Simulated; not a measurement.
# B2Pt6Na2, a composed functional: a self-consistent calculation at fixed positions

Program: an electronic-structure code (development build), plane waves with its own PAW datasets. The cell is strained, with displaced atoms. It was generated, and needn't be a real material.

## Input

Lengths are in Å, energies in eV and positions fractional. Keys for the starting density, mixing and convergence are left out.

```yaml
crystal:
  lattice:
    - [2.810087, 4.869196, -0.006361]
    - [-2.801478, 4.864226, -0.00419]
    - [-0.002154, -0.006044, 5.546724]
  atoms:
    - { symbol: B, position: [0.328002, 0.330542, 0.49791] }
    - { symbol: B, position: [0.680664, 0.645228, 0.521891] }
    - { symbol: Pt, position: [0.479908, 0.519277, 0.265774] }
    - { symbol: Pt, position: [0.519983, 0.955372, 0.180475] }
    - { symbol: Pt, position: [0.042199, 0.460809, 0.257496] }
    - { symbol: Pt, position: [0.010574, 0.516807, 0.766463] }
    - { symbol: Pt, position: [0.517785, 0.958809, 0.72194] }
    - { symbol: Pt, position: [0.510189, 0.48657, 0.775011] }
    - { symbol: Na, position: [0.007421, 0.015092, 0.010909] }
    - { symbol: Na, position: [0.997948, 0.004994, 0.481468] }
kpoints:
  mp_grid: { grid: [2, 2, 2], shift: [0, 0, 0] }
magnetization:
  spin_polarized: false
scf:
  occupations: { method: fermi_dirac }
hamiltonian:
  pseudopotentials: { kind: paw }
  xc:
    exchange: pbe
    correlation: pbe
    exx: { coeff: 0.269, omega: 0.169 }
basis:
  ecutwfc: 420
```

## Result

The hybrid ran on the mesh above. Its free energy and density were then corrected to a 4×4×3 mesh, by adding the change that a PBE run showed between the two meshes.

- Free energy: -78440.9260 eV per cell, -7844.0926 eV per atom (its zero depends on the PAW datasets)
- Valence electrons: 132
- k-points at the start of the run: 8
- Spin: not polarised

Electrons near each atom are the smooth valence density's integral over a sphere (radii in Å: B 1.15, Pt 1.40, Na 1.40). The spheres may overlap, only waves up to 11 Å⁻¹ are summed, and the values aren't ionic charges.

| Atom | Electrons |
|---|---|
| B 1 | 3.35 |
| B 2 | 3.49 |
| Pt 3 | 17.25 |
| Pt 4 | 17.04 |
| Pt 5 | 17.28 |
| Pt 6 | 17.20 |
| Pt 7 | 17.40 |
| Pt 8 | 17.14 |
| Na 9 | 8.42 |
| Na 10 | 8.37 |

Long-wave Fourier components of the smooth valence density, as its integral over the cell times exp(-iG·r), in electrons:

| h k l | d, Å | Re | Im |
|---|---|---|---|
| 0 0 1 | 5.547 | 0.96 | -0.17 |
| 1 1 0 | 4.867 | -15.5 | -2.62 |
| 1 0 0 | 4.865 | -16.0 | -2.48 |
| 0 1 0 | 4.858 | -16.6 | 5.18 |
| 1 1 -1 | 3.662 | 0.54 | 1.17 |
| 1 0 -1 | 3.661 | 3.58 | 2.33 |
| 0 1 -1 | 3.655 | 5.66 | 1.26 |
| 1 0 1 | 3.654 | -6.68 | -1.65 |
| 1 1 1 | 3.654 | -3.25 | -3.30 |
| 0 1 1 | 3.654 | 1.33 | -0.12 |
| 2 1 0 | 2.811 | -4.67 | 3.90 |
| 1 2 0 | 2.807 | -4.26 | -10.3 |
| 1 -1 0 | 2.806 | -2.91 | 13.7 |
| 0 0 2 | 2.773 | -40.1 | -2.82 |

This state isn't known to be the ground state.
